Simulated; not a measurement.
# LuO6RuBa2, r2SCANh: a self-consistent calculation at fixed positions

Program: an electronic-structure code (development build), plane waves with its own PAW datasets. The cell is strained, with displaced atoms. It was generated, and needn't be a real material.

## Input

Lengths are in Å, energies in eV and positions fractional. Keys for the starting density, mixing and convergence are left out.

```yaml
crystal:
  lattice:
    - [-0.005157, 4.188504, 4.307833]
    - [4.323437, 0.096077, 4.206599]
    - [4.371968, 4.135801, 0.047546]
  atoms:
    - { symbol: Lu, position: [0.994329, 0.985531, 0.002315] }
    - { symbol: O, position: [0.768288, 0.257424, 0.239366] }
    - { symbol: O, position: [0.282176, 0.754489, 0.262999] }
    - { symbol: O, position: [0.246236, 0.721178, 0.757952] }
    - { symbol: O, position: [0.751608, 0.253532, 0.734089] }
    - { symbol: O, position: [0.268019, 0.254995, 0.754525] }
    - { symbol: O, position: [0.764116, 0.724828, 0.253238] }
    - { symbol: Ru, position: [0.489276, 0.494654, 0.511539] }
    - { symbol: Ba, position: [0.259466, 0.228637, 0.242335] }
    - { symbol: Ba, position: [0.745703, 0.753703, 0.737538] }
kpoints:
  mp_grid: { grid: [2, 2, 2], shift: [0, 0, 0] }
magnetization:
  spin_polarized: false
scf:
  occupations: { method: fermi_dirac }
hamiltonian:
  pseudopotentials: { kind: paw }
  xc: r2scanh
basis:
  ecutwfc: 500
```

## Result

The hybrid ran on the mesh above. Its free energy and density were then corrected to a 4×4×4 mesh, by adding the change that an r2SCAN run showed between the two meshes.

- Free energy: -35980.9037 eV per cell, -3598.0904 eV per atom (its zero depends on the PAW datasets)
- Valence electrons: 97
- k-points at the start of the run: 8
- Spin: not polarised

Electrons near each atom are the smooth valence density's integral over a sphere (radii in Å: Lu 1.40, O 0.95, Ru 1.40, Ba 1.40). The spheres may overlap, only waves up to 11 Å⁻¹ are summed, and the values aren't ionic charges.

| Atom | Electrons |
|---|---|
| Lu 1 | 23.24 |
| O 2 | 5.64 |
| O 3 | 5.71 |
| O 4 | 5.67 |
| O 5 | 5.71 |
| O 6 | 5.68 |
| O 7 | 5.69 |
| Ru 8 | 15.41 |
| Ba 9 | 7.35 |
| Ba 10 | 7.33 |

Long-wave Fourier components of the smooth valence density, as its integral over the cell times exp(-iG·r), in electrons:

| h k l | d, Å | Re | Im |
|---|---|---|---|
| 1 0 0 | 4.946 | 7.47 | 0.12 |
| 1 1 1 | 4.939 | 3.34 | 2.34 |
| 0 0 1 | 4.859 | 7.94 | 0.53 |
| 0 1 0 | 4.787 | 7.02 | 1.35 |
| 0 1 1 | 4.350 | 31.5 | -0.83 |
| 1 1 0 | 4.231 | 31.1 | 2.55 |
| 1 0 1 | 4.112 | 31.8 | -0.86 |
| 1 0 -1 | 3.053 | 24.6 | 1.80 |
| 1 2 1 | 3.014 | 24.0 | 2.97 |
| 1 1 2 | 3.004 | 24.5 | 2.25 |
| 2 1 1 | 3.003 | 24.7 | 7.37 |
| 1 -1 0 | 2.973 | 24.0 | -0.84 |
| 0 1 -1 | 2.897 | 23.3 | 2.74 |
| 1 -1 -1 | 2.613 | 8.75 | -1.63 |

This state isn't known to be the ground state.
